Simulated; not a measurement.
# Ti5Eu, r2SCAN +U: a self-consistent calculation at fixed positions

Program: an electronic-structure code (development build), plane waves with its own PAW datasets. The cell is a known structure type with other elements put in, at an estimated volume. It was generated, and needn't be a real material.

## Input

Lengths are in Å, energies in eV and positions fractional. Keys for the starting density, mixing and convergence are left out.

```yaml
crystal:
  lattice:
    - [2.60718797, 4.51577695, 0.0]
    - [-2.60718797, 4.51577695, 0.0]
    - [0.0, 0.0, 4.19701434]
  atoms:
    - { symbol: Ti, position: [0.5, 0.5, 0.5], spin: 1.0 }
    - { symbol: Ti, position: [0.5, 0.0, 0.5], spin: 1.0 }
    - { symbol: Ti, position: [0.0, 0.5, 0.5], spin: 1.0 }
    - { symbol: Eu, position: [0.0, 0.0, 0.0], spin: 7.0 }
    - { symbol: Ti, position: [0.3333, 0.3334, 0.0], spin: 1.0 }
    - { symbol: Ti, position: [0.6666, 0.6667, 0.0], spin: 1.0 }
kpoints:
  mp_grid: { grid: [4, 4, 4], shift: [0.0, 0.0, 0.0] }
magnetization:
  spin_polarized: true
scf:
  occupations: { method: cold, width: 0.0815 }
hamiltonian:
  pseudopotentials: { kind: paw }
  xc: r2scan
  hubbard:
    projectors: all-electron-ortho-atomic
    sites:
      - { species: Eu, l: f, u_eff: 4.08 }
      - { species: Ti, l: d, u_eff: 6.07 }
basis:
  ecutwfc: 500
```

## Result

- Free energy: -21272.9027 eV per cell, -3545.4838 eV per atom (its zero depends on the PAW datasets)
- Energy extrapolated to zero smearing: -21272.9021 eV per cell
- Valence electrons: 77
- k-points at the start of the run: 36 (the crystal's symmetry wasn't imposed)
- Spin: collinear
- Total spin moment of the cell: about 10.5 μB

Electrons near each atom are the smooth valence density's integral over a sphere (radii in Å: Ti 1.40, Eu 1.40). The spheres may overlap, only waves up to 11 Å⁻¹ are summed, and the values aren't ionic charges. The spin moments are the program's own, from other spheres that don't overlap.

| Atom | Electrons | Spin moment, μB |
|---|---|---|
| Ti 1 | 11.43 | 1.89 |
| Ti 2 | 11.43 | 1.89 |
| Ti 3 | 11.43 | 1.89 |
| Eu 4 | 15.20 | 6.93 |
| Ti 5 | 11.43 | -1.82 |
| Ti 6 | 11.43 | -1.82 |

Long-wave Fourier components of the smooth valence density, as its integral over the cell times exp(-iG·r), in electrons:

| h k l | d, Å | Re | Im |
|---|---|---|---|
| 0 1 0 | 4.516 | -5.95 | 0.00 |
| 1 0 0 | 4.516 | -5.95 | 0.00 |
| 1 1 0 | 4.516 | -5.95 | 0.00 |
| 0 0 1 | 4.197 | 3.34 | 0.00 |
| 0 1 1 | 3.074 | 9.96 | 0.00 |
| 0 1 -1 | 3.074 | 10.1 | 0.00 |
| 1 0 1 | 3.074 | 9.96 | 0.00 |
| 1 0 -1 | 3.074 | 10.1 | 0.00 |
| 1 1 1 | 3.074 | 10.1 | 0.00 |
| 1 1 -1 | 3.074 | 9.96 | 0.00 |
| 1 -1 0 | 2.607 | 15.2 | 0.01 |
| 1 2 0 | 2.607 | 15.2 | 0.00 |
| 2 1 0 | 2.607 | 15.2 | 0.00 |
| 0 2 0 | 2.258 | 18.6 | 0.00 |

This state isn't known to be the ground state.
